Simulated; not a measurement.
# Rh2Na2O6B2, r2SCAN: a self-consistent calculation at fixed positions

Program: an electronic-structure code (development build), plane waves with its own PAW datasets. The cell is a known structure type with other elements put in, at an estimated volume. It was generated, and needn't be a real material.

## Input

Lengths are in Å, energies in eV and positions fractional. Keys for the starting density, mixing and convergence are left out.

```yaml
crystal:
  lattice:
    - [4.95990413, 0.0, 0.0]
    - [2.47995257, -4.35362168, 0.0]
    - [0.92121274, 0.0, -5.39147256]
  atoms:
    - { symbol: Rh, position: [0.0, 0.0, 0.0] }
    - { symbol: Rh, position: [0.0, 0.0, 0.5] }
    - { symbol: Na, position: [0.336, 0.328, 0.75] }
    - { symbol: Na, position: [0.664, 0.672, 0.25] }
    - { symbol: O, position: [0.81533, 0.82252, 0.79396] }
    - { symbol: O, position: [0.36215, 0.82252, 0.70604] }
    - { symbol: O, position: [0.18467, 0.17748, 0.20604] }
    - { symbol: O, position: [0.63785, 0.17748, 0.29396] }
    - { symbol: O, position: [0.8206, 0.3588, 0.75] }
    - { symbol: O, position: [0.1794, 0.6412, 0.25] }
    - { symbol: B, position: [0.6698, 0.6604, 0.75] }
    - { symbol: B, position: [0.3302, 0.3396, 0.25] }
kpoints:
  mp_grid: { grid: [4, 4, 4], shift: [0.0, 0.5, 0.0] }
magnetization:
  spin_polarized: false
scf:
  occupations: { method: fermi_dirac, width: 0.0671 }
  lower_state_search: "off"
hamiltonian:
  pseudopotentials: { kind: paw }
  xc: r2scan
basis:
  ecutwfc: 500
```

## Result

- Free energy: -19534.0003 eV per cell, -1627.8334 eV per atom (its zero depends on the PAW datasets)
- Energy extrapolated to zero smearing: -19533.9743 eV per cell
- Valence electrons: 94
- k-points at the start of the run: 22
- Spin: not polarised

Electrons near each atom are the smooth valence density's integral over a sphere (radii in Å: Rh 1.40, Na 1.40, O 0.95, B 1.15). The spheres may overlap, only waves up to 11 Å⁻¹ are summed, and the values aren't ionic charges.

| Atom | Electrons |
|---|---|
| Rh 1 | 16.66 |
| Rh 2 | 16.66 |
| Na 3 | 8.38 |
| Na 4 | 8.38 |
| O 5 | 5.94 |
| O 6 | 5.94 |
| O 7 | 5.94 |
| O 8 | 5.94 |
| O 9 | 6.00 |
| O 10 | 6.00 |
| B 11 | 5.63 |
| B 12 | 5.63 |

Long-wave Fourier components of the smooth valence density, as its integral over the cell times exp(-iG·r), in electrons:

| h k l | d, Å | Re | Im |
|---|---|---|---|
| 0 1 0 | 4.354 | 20.3 | 0.00 |
| 1 0 0 | 4.263 | 18.9 | 0.00 |
| 1 1 0 | 4.263 | 18.9 | 0.00 |
| 1 0 1 | 3.612 | 1.96 | 0.00 |
| 1 1 1 | 3.612 | -1.96 | 0.00 |
| 0 1 1 | 3.387 | 0.74 | 0.00 |
| 0 1 -1 | 3.387 | -0.74 | 0.00 |
| 1 0 -1 | 3.128 | 3.03 | 0.00 |
| 1 1 -1 | 3.128 | -3.03 | 0.00 |
| 0 0 2 | 2.696 | -17.9 | 0.00 |
| 1 2 0 | 2.496 | 24.2 | 0.00 |
| 1 -1 0 | 2.496 | 24.2 | 0.00 |
| 1 0 2 | 2.446 | 16.4 | 0.00 |
| 1 1 2 | 2.446 | 16.4 | 0.00 |

This state isn't known to be the ground state.
